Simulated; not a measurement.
# Ag8Sr8, PBEsol: a self-consistent calculation at fixed positions

Program: an electronic-structure code (development build), plane waves with its own PAW datasets. The cell matches entry 2105352 of the Crystallography Open Database, at 0.971 times its volume per atom.

## Input

Lengths are in Å, energies in eV and positions fractional. Keys for the starting density, mixing and convergence are left out.

```yaml
crystal:
  lattice:
    - [16.3936518, 0.0, 0.0]
    - [0.0, 4.74047619, 0.0]
    - [0.0, 0.0, 6.321625]
  atoms:
    - { symbol: Ag, position: [0.1078, 0.25, 0.257] }
    - { symbol: Ag, position: [0.3922, 0.75, 0.757] }
    - { symbol: Ag, position: [0.6078, 0.25, 0.243] }
    - { symbol: Ag, position: [0.8922, 0.75, 0.743] }
    - { symbol: Sr, position: [0.2851, 0.25, 0.5127] }
    - { symbol: Sr, position: [0.2149, 0.75, 0.0127] }
    - { symbol: Sr, position: [0.7851, 0.25, 0.9873] }
    - { symbol: Sr, position: [0.7149, 0.75, 0.4873] }
    - { symbol: Sr, position: [0.0349, 0.25, 0.7467] }
    - { symbol: Sr, position: [0.4651, 0.75, 0.2467] }
    - { symbol: Sr, position: [0.5349, 0.25, 0.7533] }
    - { symbol: Sr, position: [0.9651, 0.75, 0.2533] }
    - { symbol: Ag, position: [0.3574, 0.25, 0.0027] }
    - { symbol: Ag, position: [0.1426, 0.75, 0.5027] }
    - { symbol: Ag, position: [0.8574, 0.25, 0.4973] }
    - { symbol: Ag, position: [0.6426, 0.75, 0.9973] }
kpoints:
  mp_grid: { grid: [2, 4, 3], shift: [0.0, 0.0, 0.5] }
magnetization:
  spin_polarized: false
scf:
  occupations: { method: fermi_dirac, width: 0.0751 }
  lower_state_search: "off"
hamiltonian:
  pseudopotentials: { kind: paw }
  xc: pbesol
basis:
  ecutwfc: 420
```

## Result

- Free energy: -88120.2988 eV per cell, -5507.5187 eV per atom (its zero depends on the PAW datasets)
- Energy extrapolated to zero smearing: -88120.2241 eV per cell
- Valence electrons: 232
- k-points at the start of the run: 12
- Spin: not polarised

Electrons near each atom are the smooth valence density's integral over a sphere (radii in Å: Ag 1.40, Sr 1.40). The spheres may overlap, only waves up to 11 Å⁻¹ are summed, and the values aren't ionic charges.

| Atom | Electrons |
|---|---|
| Ag 1 | 18.06 |
| Ag 2 | 18.06 |
| Ag 3 | 18.06 |
| Ag 4 | 18.06 |
| Sr 5 | 8.01 |
| Sr 6 | 8.01 |
| Sr 7 | 8.01 |
| Sr 8 | 8.01 |
| Sr 9 | 8.01 |
| Sr 10 | 8.01 |
| Sr 11 | 8.01 |
| Sr 12 | 8.01 |
| Ag 13 | 18.06 |
| Ag 14 | 18.06 |
| Ag 15 | 18.06 |
| Ag 16 | 18.06 |

Long-wave Fourier components of the smooth valence density, as its integral over the cell times exp(-iG·r), in electrons:

| h k l | d, Å | Re | Im |
|---|---|---|---|
| 2 0 0 | 8.197 | -0.31 | 0.00 |
| 1 0 1 | 5.898 | -38.7 | 0.00 |
| 1 0 -1 | 5.898 | -38.7 | 0.00 |
| 2 0 1 | 5.006 | -51.4 | 0.00 |
| 2 0 -1 | 5.006 | 51.4 | 0.00 |
| 3 0 1 | 4.134 | 40.1 | 0.00 |
| 3 0 -1 | 4.134 | 40.1 | 0.00 |
| 4 0 0 | 4.098 | -78.0 | 0.00 |
| 0 1 1 | 3.793 | -34.2 | 0.00 |
| 0 1 -1 | 3.793 | 34.2 | 0.00 |
| 1 1 1 | 3.695 | -21.1 | 0.00 |
| 1 1 -1 | 3.695 | -21.1 | 0.00 |
| 1 -1 1 | 3.695 | 21.1 | 0.00 |
| 1 -1 -1 | 3.695 | 21.1 | 0.00 |

This state isn't known to be the ground state.
